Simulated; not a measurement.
# Si4S4Zr4, PBEsol: a self-consistent calculation at fixed positions

Program: an electronic-structure code (development build), plane waves with its own PAW datasets. The cell is a slab in vacuum. It was generated, and needn't be a real material.

## Input

Lengths are in Å, energies in eV and positions fractional. Keys for the starting density, mixing and convergence are left out.

```yaml
crystal:
  lattice:
    - [7.97424, 0.0, 0.0]
    - [-0.05965, 4.929565, 0.0]
    - [0.0, 0.0, 20.97902048]
  atoms:
    - { symbol: Si, position: [0.997951, 0.636613, 0.47510724] }
    - { symbol: Si, position: [0.980827, 0.121999, 0.58802648] }
    - { symbol: Si, position: [0.005603, 0.098678, 0.47233985] }
    - { symbol: Si, position: [0.000805, 0.618509, 0.58991106] }
    - { symbol: S, position: [0.627042, 0.881624, 0.41008894] }
    - { symbol: S, position: [0.614947, 0.378526, 0.53016294] }
    - { symbol: S, position: [0.373232, 0.372452, 0.41352552] }
    - { symbol: S, position: [0.362866, 0.88471, 0.53373951] }
    - { symbol: Zr, position: [0.269913, 0.88487, 0.41277056] }
    - { symbol: Zr, position: [0.257574, 0.356438, 0.53278144] }
    - { symbol: Zr, position: [0.715245, 0.371662, 0.41399242] }
    - { symbol: Zr, position: [0.722854, 0.87889, 0.52704436] }
kpoints:
  mp_grid: { grid: [3, 4, 1], shift: [0.0, 0.5, 0.0] }
magnetization:
  spin_polarized: false
scf:
  occupations: { method: fermi_dirac }
hamiltonian:
  pseudopotentials: { kind: paw }
  xc: pbesol
basis:
  ecutwfc: 420
efield:
  axis: 3
  dipole_correction: true
```

## Result

- Free energy: -22547.3038 eV per cell, -1878.9420 eV per atom (its zero depends on the PAW datasets)
- Energy extrapolated to zero smearing: -22547.2177 eV per cell
- Valence electrons: 88
- k-points at the start of the run: 6
- Spin: not polarised

Electrons near each atom are the smooth valence density's integral over a sphere (radii in Å: Si 1.40, S 1.32, Zr 1.40). The spheres may overlap, only waves up to 11 Å⁻¹ are summed, and the values aren't ionic charges.

| Atom | Electrons |
|---|---|
| Si 1 | 3.63 |
| Si 2 | 3.39 |
| Si 3 | 3.67 |
| Si 4 | 3.34 |
| S 5 | 5.45 |
| S 6 | 5.41 |
| S 7 | 5.42 |
| S 8 | 5.40 |
| Zr 9 | 10.01 |
| Zr 10 | 10.16 |
| Zr 11 | 10.01 |
| Zr 12 | 10.14 |

Long-wave Fourier components of the smooth valence density, as its integral over the cell times exp(-iG·r), in electrons:

| h k l | d, Å | Re | Im |
|---|---|---|---|
| 0 0 1 | 20.979 | -79.3 | -8.75 |
| 0 0 2 | 10.489 | 56.7 | 13.1 |
| 1 0 0 | 7.974 | -7.36 | -0.50 |
| 1 0 1 | 7.454 | 6.95 | 6.67 |
| 1 0 -1 | 7.454 | 6.37 | -5.79 |
| 0 0 3 | 6.993 | -28.9 | -10.8 |
| 1 0 2 | 6.348 | -5.32 | -9.50 |
| 1 0 -2 | 6.348 | -4.16 | 9.03 |
| 1 0 3 | 5.258 | 2.95 | 7.58 |
| 1 0 -3 | 5.258 | 1.27 | -7.78 |
| 0 0 4 | 5.245 | 5.03 | 2.68 |
| 0 1 0 | 4.930 | 2.14 | -1.29 |
| 0 1 1 | 4.799 | -1.85 | 0.65 |
| 0 1 -1 | 4.799 | -2.06 | 1.73 |

This state isn't known to be the ground state.
